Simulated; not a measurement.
# P4Eu4Au4, PBE: a self-consistent calculation at fixed positions

Program: an electronic-structure code (development build), plane waves with its own PAW datasets. The cell is strained, with displaced atoms. It was generated, and needn't be a real material.

## Input

Lengths are in Å, energies in eV and positions fractional. Keys for the starting density, mixing and convergence are left out.

```yaml
crystal:
  lattice:
    - [6.448937, 3.730665, -0.006191]
    - [-2.149341, 3.730138, -0.000142]
    - [-0.005791, -0.003657, 8.180562]
  atoms:
    - { symbol: P, position: [0.167463, 0.469528, 0.288208] }
    - { symbol: P, position: [0.651205, 0.094329, 0.235655] }
    - { symbol: P, position: [0.357558, 0.995312, 0.744611] }
    - { symbol: P, position: [0.813067, 0.513584, 0.760098] }
    - { symbol: Eu, position: [0.992444, 0.057905, 0.039407] }
    - { symbol: Eu, position: [0.522543, 0.493048, 0.961917] }
    - { symbol: Eu, position: [0.016032, 0.028791, 0.528464] }
    - { symbol: Eu, position: [0.527389, 0.498496, 0.511795] }
    - { symbol: Au, position: [0.203792, 0.456029, 0.773112] }
    - { symbol: Au, position: [0.647191, 0.938553, 0.726452] }
    - { symbol: Au, position: [0.371599, 0.027249, 0.25731] }
    - { symbol: Au, position: [0.85892, 0.499553, 0.228658] }
kpoints:
  mp_grid: { grid: [3, 4, 3], shift: [0.0, 0.0, 0.5] }
magnetization:
  spin_polarized: false
scf:
  occupations: { method: fermi_dirac }
  lower_state_search: "off"
hamiltonian:
  pseudopotentials: { kind: paw }
  xc: pbe
basis:
  ecutwfc: 420
```

## Result

- Free energy: -90667.0083 eV per cell, -7555.5840 eV per atom (its zero depends on the PAW datasets)
- Energy extrapolated to zero smearing: -90665.3038 eV per cell
- Valence electrons: 164
- k-points at the start of the run: 19
- Spin: not polarised

Electrons near each atom are the smooth valence density's integral over a sphere (radii in Å: P 1.39, Eu 1.40, Au 1.40). The spheres may overlap, only waves up to 11 Å⁻¹ are summed, and the values aren't ionic charges.

| Atom | Electrons |
|---|---|
| P 1 | 4.65 |
| P 2 | 5.12 |
| P 3 | 5.11 |
| P 4 | 4.78 |
| Eu 5 | 14.81 |
| Eu 6 | 14.86 |
| Eu 7 | 14.71 |
| Eu 8 | 14.82 |
| Au 9 | 18.02 |
| Au 10 | 18.39 |
| Au 11 | 18.15 |
| Au 12 | 18.14 |

Long-wave Fourier components of the smooth valence density, as its integral over the cell times exp(-iG·r), in electrons:

| h k l | d, Å | Re | Im |
|---|---|---|---|
| 0 0 1 | 8.181 | 0.38 | 3.69 |
| 1 0 0 | 7.450 | -7.68 | 2.46 |
| 1 0 -1 | 5.513 | 1.25 | 10.8 |
| 1 0 1 | 5.504 | 6.15 | -8.79 |
| 0 1 0 | 4.305 | -2.34 | -10.4 |
| 0 0 2 | 4.090 | -22.6 | -7.82 |
| 0 1 -1 | 3.810 | 0.43 | 0.85 |
| 0 1 1 | 3.810 | -12.9 | -7.93 |
| 1 1 0 | 3.730 | 0.84 | -9.73 |
| 2 0 0 | 3.725 | 20.9 | -2.13 |
| 1 -1 0 | 3.725 | 18.2 | 5.22 |
| 1 0 -2 | 3.588 | -5.31 | 15.2 |
| 1 0 2 | 3.583 | 16.4 | -7.28 |
| 1 1 -1 | 3.395 | 26.8 | -2.63 |

This state isn't known to be the ground state.
